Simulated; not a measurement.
# Ir4Ge4Ce2, PBE: a self-consistent calculation at fixed positions

Program: an electronic-structure code (development build), plane waves with its own PAW datasets. The cell is a crystal's, with a point defect. It was generated, and needn't be a real material.

## Input

Lengths are in Å, energies in eV and positions fractional. Keys for the starting density, mixing and convergence are left out.

```yaml
crystal:
  lattice:
    - [4.378663, -0.301265, -0.038076]
    - [-0.301265, 4.331141, -0.042443]
    - [-0.09061, -0.101003, 9.893279]
  atoms:
    - { symbol: Ir, position: [0.986469, 0.976907, 0.997791] }
    - { symbol: Ge, position: [0.577986, 0.476563, 0.007954] }
    - { symbol: Ge, position: [0.005325, 0.498551, 0.852391] }
    - { symbol: Ir, position: [0.523749, 0.015936, 0.12898] }
    - { symbol: Ce, position: [0.013986, 0.507805, 0.26669] }
    - { symbol: Ce, position: [0.448408, 0.041072, 0.75699] }
    - { symbol: Ge, position: [0.996958, 0.022076, 0.517668] }
    - { symbol: Ge, position: [0.554712, 0.507489, 0.492246] }
    - { symbol: Ir, position: [0.029296, 0.465329, 0.628328] }
    - { symbol: Ir, position: [0.478422, 0.00084, 0.373393] }
kpoints:
  mp_grid: { grid: [4, 4, 2], shift: [0.0, 0.0, 0.5] }
magnetization:
  spin_polarized: false
scf:
  occupations: { method: fermi_dirac }
  lower_state_search: "off"
hamiltonian:
  pseudopotentials: { kind: paw }
  xc: pbe
basis:
  ecutwfc: 420
```

## Result

- Free energy: -78075.9692 eV per cell, -7807.5969 eV per atom (its zero depends on the PAW datasets)
- Energy extrapolated to zero smearing: -78075.7470 eV per cell
- Valence electrons: 148
- k-points at the start of the run: 16
- Spin: not polarised

Electrons near each atom are the smooth valence density's integral over a sphere (radii in Å: Ir 1.40, Ge 1.40, Ce 1.40). The spheres may overlap, only waves up to 11 Å⁻¹ are summed, and the values aren't ionic charges.

| Atom | Electrons |
|---|---|
| Ir 1 | 16.11 |
| Ge 2 | 13.28 |
| Ge 3 | 13.51 |
| Ir 4 | 16.26 |
| Ce 5 | 9.34 |
| Ce 6 | 9.38 |
| Ge 7 | 13.51 |
| Ge 8 | 13.31 |
| Ir 9 | 16.49 |
| Ir 10 | 16.25 |

Long-wave Fourier components of the smooth valence density, as the integral over the cell of the density times exp(-iG·r), in electrons:

| h k l | d, Å | Re | Im |
|---|---|---|---|
| 0 0 1 | 9.890 | -1.15 | -0.38 |
| 0 0 2 | 4.945 | 28.2 | -2.17 |
| 1 0 0 | 4.347 | 2.43 | 4.94 |
| 0 1 0 | 4.300 | 2.96 | -6.68 |
| 1 0 -1 | 4.009 | -4.71 | -18.8 |
| 0 1 -1 | 3.975 | 0.81 | 21.9 |
| 1 0 1 | 3.950 | 3.44 | 30.9 |
| 0 1 1 | 3.912 | 7.15 | -17.7 |
| 1 0 -2 | 3.297 | -2.31 | 13.9 |
| 0 0 3 | 3.297 | 0.56 | -3.16 |
| 1 -1 0 | 3.292 | -12.6 | -7.19 |
| 0 1 -2 | 3.280 | 6.84 | 2.12 |
| 1 0 2 | 3.233 | 1.29 | 9.14 |
| 0 1 2 | 3.210 | -0.81 | -1.18 |

This state isn't known to be the ground state. Spin polarisation was switched off, and a magnetic state may lie much lower.
